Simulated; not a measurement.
# Na2N2O6, a composed functional: a self-consistent calculation at fixed positions

Program: an electronic-structure code (development build), plane waves with its own PAW datasets. The cell is a known structure type with other elements put in, at an estimated volume, with no exact symmetry. It was generated, and needn't be a real material.

## Input

Lengths are in Å, energies in eV and positions fractional. Keys for the starting density, mixing and convergence are left out.

```yaml
crystal:
  lattice:
    - [5.12789143, -0.05576832, -0.04390762]
    - [-2.61224271, 4.28871009, -0.05933626]
    - [-2.62859961, 1.34435505, 5.52855408]
  atoms:
    - { symbol: Na, position: [0.004046, 0.994045, 0.016903] }
    - { symbol: Na, position: [0.518631, 0.472004, 0.50731] }
    - { symbol: "N", position: [0.275333, 0.782399, 0.750996] }
    - { symbol: "N", position: [0.756211, 0.254192, 0.244173] }
    - { symbol: O, position: [0.49699, 0.762417, 0.754595] }
    - { symbol: O, position: [0.268402, 0.013829, 0.767595] }
    - { symbol: O, position: [0.000777, 0.48689, 0.769494] }
    - { symbol: O, position: [0.512244, 0.242377, 0.258136] }
    - { symbol: O, position: [0.759383, 0.010642, 0.254187] }
    - { symbol: O, position: [0.99733, 0.469344, 0.246276] }
kpoints:
  mp_grid: { grid: [4, 4, 3], shift: [0.0, 0.0, 0.0] }
magnetization:
  spin_polarized: false
scf:
  occupations: { method: cold, width: 0.0163 }
  lower_state_search: "off"
hamiltonian:
  pseudopotentials: { kind: paw }
  xc:
    exchange: { pbe: { weight: 1.0, kappa: 0.87, mu: 0.1839 } }
    correlation: lyp
basis:
  ecutwfc: 420
```

## Result

- Free energy: -7117.5134 eV per cell, -711.7513 eV per atom (its zero depends on the PAW datasets)
- Energy extrapolated to zero smearing: -7117.5134 eV per cell
- Valence electrons: 64
- k-points at the start of the run: 26
- Spin: not polarised

Electrons near each atom are the smooth valence density's integral over a sphere (radii in Å: Na 1.40, N 1.02, O 0.95). The spheres may overlap, only waves up to 11 Å⁻¹ are summed, and the values aren't ionic charges.

| Atom | Electrons |
|---|---|
| Na 1 | 8.40 |
| Na 2 | 8.40 |
| N 3 | 6.66 |
| N 4 | 7.41 |
| O 5 | 6.12 |
| O 6 | 6.03 |
| O 7 | 5.72 |
| O 8 | 6.00 |
| O 9 | 6.13 |
| O 10 | 6.30 |

Long-wave Fourier components of the smooth valence density, as its integral over the cell times exp(-iG·r), in electrons:

| h k l | d, Å | Re | Im |
|---|---|---|---|
| 0 0 1 | 5.530 | 1.30 | -0.57 |
| 1 -1 -1 | 4.281 | -1.40 | 2.00 |
| 1 0 0 | 4.171 | -0.59 | 1.13 |
| 0 1 0 | 4.162 | 1.41 | -3.34 |
| 1 -1 0 | 3.919 | -3.96 | -1.34 |
| 1 0 -1 | 3.908 | -2.08 | 0.91 |
| 0 1 1 | 3.731 | -2.89 | 1.34 |
| 0 1 -1 | 3.029 | 27.8 | 1.93 |
| 1 -1 -2 | 3.023 | 27.9 | -0.73 |
| 1 0 1 | 2.951 | 28.6 | -3.81 |
| 0 0 2 | 2.765 | -17.8 | 0.48 |
| 1 0 -2 | 2.683 | -0.37 | 0.86 |
| 1 -1 1 | 2.663 | 0.16 | 0.93 |
| 0 1 2 | 2.570 | -1.01 | 0.45 |

This state isn't known to be the ground state.
